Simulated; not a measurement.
# Pt4V3Nb, PBE: a self-consistent calculation at fixed positions

Program: an electronic-structure code (development build), plane waves with its own PAW datasets. The cell is a crystal's, with a point defect. It was generated, and needn't be a real material.

## Input

Lengths are in Å, energies in eV and positions fractional. Keys for the starting density, mixing and convergence are left out.

```yaml
crystal:
  lattice:
    - [6.479827, -0.07895, -0.092252]
    - [1.675068, -4.794869, -0.085643]
    - [0.053631, -0.052119, -3.736831]
  atoms:
    - { symbol: Pt, position: [0.209205, 0.16422, 0.740106] }
    - { symbol: Pt, position: [0.702279, 0.172765, 0.740574] }
    - { symbol: Pt, position: [0.295761, 0.810032, 0.249779] }
    - { symbol: Pt, position: [0.798111, 0.824439, 0.2476] }
    - { symbol: V, position: [0.053895, 0.733926, 0.754418] }
    - { symbol: V, position: [0.571278, 0.725457, 0.75716] }
    - { symbol: V, position: [0.429282, 0.27309, 0.237343] }
    - { symbol: Nb, position: [0.920313, 0.269354, 0.244438] }
kpoints:
  mp_grid: { grid: [3, 4, 5], shift: [0.5, 0.5, 0.0] }
magnetization:
  spin_polarized: false
scf:
  occupations: { method: gaussian, width: 0.048 }
  lower_state_search: "off"
hamiltonian:
  pseudopotentials: { kind: paw }
  xc: pbe
basis:
  ecutwfc: 420
```

## Result

- Free energy: -63381.3058 eV per cell, -7922.6632 eV per atom (its zero depends on the PAW datasets)
- Energy extrapolated to zero smearing: -63381.3022 eV per cell
- Valence electrons: 124
- k-points at the start of the run: 30
- Spin: not polarised

Electrons near each atom are the smooth valence density's integral over a sphere (radii in Å: Pt 1.40, V 1.40, Nb 1.40). The spheres may overlap, only waves up to 11 Å⁻¹ are summed, and the values aren't ionic charges.

| Atom | Electrons |
|---|---|
| Pt 1 | 17.56 |
| Pt 2 | 17.71 |
| Pt 3 | 17.51 |
| Pt 4 | 17.67 |
| V 5 | 12.60 |
| V 6 | 12.52 |
| V 7 | 12.52 |
| Nb 8 | 11.78 |

Long-wave Fourier components of the smooth valence density, as its integral over the cell times exp(-iG·r), in electrons:

| h k l | d, Å | Re | Im |
|---|---|---|---|
| 1 0 0 | 6.090 | -0.77 | 1.18 |
| 0 1 0 | 4.773 | 20.7 | 2.04 |
| 1 1 0 | 4.593 | 0.99 | 2.31 |
| 0 0 1 | 3.735 | 0.39 | 1.20 |
| 1 -1 0 | 3.256 | 1.49 | -2.26 |
| 1 0 1 | 3.210 | -1.51 | 1.32 |
| 1 0 -1 | 3.159 | 0.60 | -1.13 |
| 2 1 0 | 3.088 | -16.7 | 1.65 |
| 2 0 0 | 3.045 | -16.0 | 1.14 |
| 0 1 1 | 2.980 | 6.38 | 2.63 |
| 1 1 1 | 2.955 | 2.22 | -0.76 |
| 0 1 -1 | 2.904 | -7.62 | -0.56 |
| 1 1 -1 | 2.844 | -2.72 | 1.48 |
| 1 2 0 | 2.535 | 0.96 | 0.70 |

This state isn't known to be the ground state.
